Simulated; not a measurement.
# ZnI2, PBE: a self-consistent calculation at fixed positions

Program: an electronic-structure code (development build), plane waves with its own PAW datasets. The cell matches entry 9009137 of the Crystallography Open Database, at 0.987 times its volume per atom.

## Input

Lengths are in Å, energies in eV and positions fractional. Keys for the starting density, mixing and convergence are left out.

```yaml
crystal:
  lattice:
    - [4.230785, 0.0, 0.0]
    - [-2.115393, 3.66397, 0.0]
    - [-2.115393, 1.221323, 7.134269]
  atoms:
    - { symbol: Zn, position: [0.0, 0.0, 0.0] }
    - { symbol: I, position: [0.25, 0.75, 0.75] }
    - { symbol: I, position: [0.75, 0.25, 0.25] }
kpoints:
  mp_grid: { grid: [5, 5, 3], shift: [0.5, 0.5, 0.0] }
magnetization:
  spin_polarized: false
scf:
  occupations: { method: fermi_dirac }
  lower_state_search: "off"
hamiltonian:
  pseudopotentials: { kind: paw }
  xc: pbe
basis:
  ecutwfc: 420
```

## Result

- Free energy: -18346.0542 eV per cell, -6115.3514 eV per atom (its zero depends on the PAW datasets)
- Energy extrapolated to zero smearing: -18346.0541 eV per cell
- Valence electrons: 46
- k-points at the start of the run: 24
- Spin: not polarised

Electrons near each atom are the smooth valence density's integral over a sphere (radii in Å: Zn 1.40, I 1.40). The spheres may overlap, only waves up to 11 Å⁻¹ are summed, and the values aren't ionic charges.

| Atom | Electrons |
|---|---|
| Zn 1 | 10.76 |
| I 2 | 15.02 |
| I 3 | 15.02 |

Long-wave Fourier components of the smooth valence density, as the integral over the cell of the density times exp(-iG·r), in electrons:

| h k l | d, Å | Re | Im |
|---|---|---|---|
| 0 0 1 | 7.134 | 11.0 | 0.00 |
| 1 0 0 | 3.611 | 9.10 | 0.00 |
| 1 -1 -1 | 3.611 | 9.10 | 0.00 |
| 0 1 0 | 3.611 | 9.10 | 0.00 |
| 0 0 2 | 3.567 | -14.0 | 0.00 |
| 0 1 1 | 3.466 | -13.7 | 0.00 |
| 1 0 -1 | 3.466 | -13.7 | 0.00 |
| 1 -1 0 | 3.466 | -13.7 | 0.00 |
| 1 0 1 | 3.023 | 28.7 | 0.00 |
| 1 -1 -2 | 3.023 | 28.7 | 0.00 |
| 0 1 -1 | 3.023 | 28.7 | 0.00 |
| 0 1 2 | 2.784 | 7.94 | 0.00 |
| 1 0 -2 | 2.784 | 7.94 | 0.00 |
| 1 -1 1 | 2.784 | 7.94 | 0.00 |

This state isn't known to be the ground state.
